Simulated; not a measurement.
# Sb2Ni2Sm, PBEsol: a self-consistent calculation at fixed positions

Program: an electronic-structure code (development build), plane waves with its own PAW datasets. The cell matches entry 1538978 of the Crystallography Open Database, at 1.013 times its volume per atom.

## Input

Lengths are in Å, energies in eV and positions fractional. Keys for the starting density, mixing and convergence are left out.

```yaml
crystal:
  lattice:
    - [0.0, 4.279654, 0.0]
    - [4.279654, 0.0, 0.0]
    - [2.139827, 2.139827, -4.925469]
  atoms:
    - { symbol: Sb, position: [0.375, 0.375, 0.25] }
    - { symbol: Sb, position: [0.625, 0.625, 0.75] }
    - { symbol: Ni, position: [0.75, 0.25, 0.5], spin: 2.0 }
    - { symbol: Ni, position: [0.25, 0.75, 0.5], spin: 2.0 }
    - { symbol: Sm, position: [0.0, 0.0, 0.0], spin: 5.0 }
kpoints:
  mp_grid: { grid: [5, 5, 4], shift: [0.5, 0.5, 0.5] }
magnetization:
  spin_polarized: true
  magnetic_field: -93.47
scf:
  occupations: { method: fermi_dirac }
hamiltonian:
  pseudopotentials: { kind: paw }
  xc: pbesol
basis:
  ecutwfc: 420
```

## Result

- Free energy: -32573.2326 eV per cell, -6514.6465 eV per atom (its zero depends on the PAW datasets)
- Energy extrapolated to zero smearing: -32573.0764 eV per cell
- Valence electrons: 82
- k-points at the start of the run: 30
- Spin: collinear
- Total spin moment of the cell: about -5.7 μB

Electrons near each atom are the smooth valence density's integral over a sphere (radii in Å: Sb 1.40, Ni 1.38, Sm 1.40). The spheres may overlap, only waves up to 11 Å⁻¹ are summed, and the values aren't ionic charges. The spin moments are the program's own, from other spheres that don't overlap.

| Atom | Electrons | Spin moment, μB |
|---|---|---|
| Sb 1 | 13.63 | 0.01 |
| Sb 2 | 13.63 | 0.01 |
| Ni 3 | 17.93 | 0.02 |
| Ni 4 | 17.93 | 0.02 |
| Sm 5 | 13.83 | -5.58 |

Long-wave Fourier components of the smooth valence density, as its integral over the cell times exp(-iG·r), in electrons:

| h k l | d, Å | Re | Im |
|---|---|---|---|
| 0 0 1 | 4.926 | -19.9 | 0.00 |
| 0 1 0 | 3.925 | -4.31 | 0.00 |
| 0 1 1 | 3.925 | -4.31 | 0.00 |
| 1 0 0 | 3.925 | -4.31 | 0.00 |
| 1 0 1 | 3.925 | -4.31 | 0.00 |
| 1 1 1 | 3.026 | -0.80 | 0.00 |
| 1 -1 0 | 3.026 | -0.80 | 0.00 |
| 0 1 2 | 2.605 | 18.5 | 0.00 |
| 0 1 -1 | 2.605 | 18.5 | 0.00 |
| 1 0 2 | 2.605 | 18.5 | 0.00 |
| 1 0 -1 | 2.605 | 18.5 | 0.00 |
| 1 1 0 | 2.578 | 32.6 | 0.00 |
| 1 1 2 | 2.578 | 32.6 | 0.00 |
| 1 -1 1 | 2.578 | 32.6 | 0.00 |

This state isn't known to be the ground state. An open f shell has many self-consistent states, and a run often ends in a higher one.
